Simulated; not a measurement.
# Se6B2Tl2S, PBE: a self-consistent calculation at fixed positions

Program: an electronic-structure code (development build), plane waves with its own PAW datasets. The cell is a crystal's, with a point defect. It was generated, and needn't be a real material.

## Input

Lengths are in Å, energies in eV and positions fractional. Keys for the starting density, mixing and convergence are left out.

```yaml
crystal:
  lattice:
    - [-3.150372, 0.099549, 6.685637]
    - [6.719697, -0.106524, -0.04655]
    - [1.680069, 6.23053, 3.366984]
  atoms:
    - { symbol: Se, position: [0.040533, 0.062934, 0.894393] }
    - { symbol: Se, position: [0.910979, 0.428431, 0.16776] }
    - { symbol: B, position: [0.754192, 0.803358, 0.036265] }
    - { symbol: B, position: [0.769314, 0.374095, 0.967532] }
    - { symbol: Se, position: [0.553583, 0.9497, 0.103533] }
    - { symbol: Se, position: [0.663956, 0.588069, 0.863992] }
    - { symbol: Se, position: [0.722022, 0.619499, 0.34834] }
    - { symbol: Se, position: [0.029092, 0.385119, 0.651715] }
    - { symbol: Tl, position: [0.111294, 0.069627, 0.382181] }
    - { symbol: Tl, position: [0.475398, 0.938859, 0.621782] }
    - { symbol: S, position: [0.676351, 0.39936, 0.651238] }
kpoints:
  mp_grid: { grid: [3, 4, 3], shift: [0.5, 0.0, 0.0] }
magnetization:
  spin_polarized: false
scf:
  occupations: { method: fermi_dirac, width: 0.0763 }
  lower_state_search: "off"
hamiltonian:
  pseudopotentials: { kind: paw }
  xc: pbe
basis:
  ecutwfc: 420
```

## Result

- Free energy: -56913.6930 eV per cell, -5173.9721 eV per atom (its zero depends on the PAW datasets)
- Energy extrapolated to zero smearing: -56913.6621 eV per cell
- Valence electrons: 134
- k-points at the start of the run: 19
- Spin: not polarised

Electrons near each atom are the smooth valence density's integral over a sphere (radii in Å: Se 1.40, B 1.15, Tl 1.40, S 1.32). The spheres may overlap, only waves up to 11 Å⁻¹ are summed, and the values aren't ionic charges.

| Atom | Electrons |
|---|---|
| Se 1 | 15.30 |
| Se 2 | 14.99 |
| B 3 | 3.19 |
| B 4 | 2.66 |
| Se 5 | 14.99 |
| Se 6 | 15.33 |
| Se 7 | 15.13 |
| Se 8 | 14.86 |
| Tl 9 | 11.13 |
| Tl 10 | 11.14 |
| S 11 | 5.52 |

Long-wave Fourier components of the smooth valence density, as its integral over the cell times exp(-iG·r), in electrons:

| h k l | d, Å | Re | Im |
|---|---|---|---|
| 0 0 1 | 6.231 | 8.85 | 2.64 |
| 1 -1 0 | 5.938 | 3.24 | -0.51 |
| 1 0 1 | 5.912 | 6.86 | 14.1 |
| 1 0 0 | 5.840 | 12.4 | 32.7 |
| 0 1 0 | 5.498 | -4.46 | -2.12 |
| 0 1 1 | 5.399 | 14.1 | 1.91 |
| 1 -1 1 | 4.378 | -4.77 | 9.27 |
| 1 -1 -1 | 4.224 | 9.54 | -2.10 |
| 1 1 1 | 3.748 | 5.94 | 11.2 |
| 1 0 2 | 3.549 | -11.1 | 3.76 |
| 2 -1 1 | 3.544 | -25.9 | -4.91 |
| 1 0 -1 | 3.502 | -10.7 | 10.0 |
| 2 -1 0 | 3.486 | 24.0 | 8.21 |
| 0 1 -1 | 3.463 | -0.46 | 3.42 |

This state isn't known to be the ground state.
